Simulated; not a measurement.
# Se8PrFeCr4, LDA: a self-consistent calculation at fixed positions

Program: an electronic-structure code (development build), plane waves with its own PAW datasets. The cell is a known structure type with other elements put in, at an estimated volume. It was generated, and needn't be a real material.

## Input

Lengths are in Å, energies in eV and positions fractional. Keys for the starting density, mixing and convergence are left out.

```yaml
crystal:
  lattice:
    - [0.0, 5.254996, 5.254996]
    - [5.254996, 0.0, 5.254996]
    - [5.254996, 5.254996, 0.0]
  atoms:
    - { symbol: Se, position: [0.6148, 0.6148, 0.6148] }
    - { symbol: Se, position: [0.1556, 0.6148, 0.6148] }
    - { symbol: Se, position: [0.6148, 0.6148, 0.1556] }
    - { symbol: Se, position: [0.6148, 0.1556, 0.6148] }
    - { symbol: Se, position: [0.1317, 0.1317, 0.1317] }
    - { symbol: Se, position: [0.6049, 0.1317, 0.1317] }
    - { symbol: Se, position: [0.1317, 0.1317, 0.6049] }
    - { symbol: Se, position: [0.1317, 0.6049, 0.1317] }
    - { symbol: Pr, position: [0.75, 0.75, 0.75] }
    - { symbol: Fe, position: [0.0, 0.0, 0.0] }
    - { symbol: Cr, position: [0.3749, 0.3749, 0.3749] }
    - { symbol: Cr, position: [0.8753, 0.3749, 0.3749] }
    - { symbol: Cr, position: [0.3749, 0.3749, 0.8753] }
    - { symbol: Cr, position: [0.3749, 0.8753, 0.3749] }
kpoints:
  mp_grid: { grid: [3, 3, 3], shift: [0.0, 0.0, 0.0] }
magnetization:
  spin_polarized: false
scf:
  occupations: { method: fermi_dirac }
  lower_state_search: "off"
hamiltonian:
  pseudopotentials: { kind: paw }
  xc: lda
basis:
  ecutwfc: 420
```

## Result

- Free energy: -67530.1374 eV per cell, -4823.5812 eV per atom (its zero depends on the PAW datasets)
- Energy extrapolated to zero smearing: -67529.4573 eV per cell
- Valence electrons: 213
- k-points at the start of the run: 4
- Spin: not polarised

Electrons near each atom are the smooth valence density's integral over a sphere (radii in Å: Se 1.40, Pr 1.40, Fe 1.40, Cr 1.40). The spheres may overlap, only waves up to 11 Å⁻¹ are summed, and the values aren't ionic charges.

| Atom | Electrons |
|---|---|
| Se 1 | 15.31 |
| Se 2 | 15.31 |
| Se 3 | 15.31 |
| Se 4 | 15.31 |
| Se 5 | 15.09 |
| Se 6 | 15.09 |
| Se 7 | 15.09 |
| Se 8 | 15.09 |
| Pr 9 | 11.00 |
| Fe 10 | 15.63 |
| Cr 11 | 13.33 |
| Cr 12 | 13.33 |
| Cr 13 | 13.33 |
| Cr 14 | 13.33 |

Long-wave Fourier components of the smooth valence density, as its integral over the cell times exp(-iG·r), in electrons:

| h k l | d, Å | Re | Im |
|---|---|---|---|
| 0 0 1 | 6.068 | -9.56 | -13.8 |
| 0 1 0 | 6.068 | -9.56 | -13.8 |
| 1 0 0 | 6.068 | -9.56 | -13.8 |
| 1 1 1 | 6.068 | -9.56 | 13.8 |
| 0 1 1 | 5.255 | 7.01 | 0.00 |
| 1 0 1 | 5.255 | 7.01 | 0.00 |
| 1 1 0 | 5.255 | 7.01 | 0.00 |
| 1 2 1 | 3.716 | 21.0 | 0.00 |
| 2 1 1 | 3.716 | 21.0 | 0.00 |
| 0 1 -1 | 3.716 | 21.0 | 0.00 |
| 1 0 -1 | 3.716 | 21.0 | 0.00 |
| 1 1 2 | 3.716 | 21.0 | 0.00 |
| 1 -1 0 | 3.716 | 21.0 | 0.00 |
| 0 1 2 | 3.169 | 23.5 | -18.4 |

This state isn't known to be the ground state.
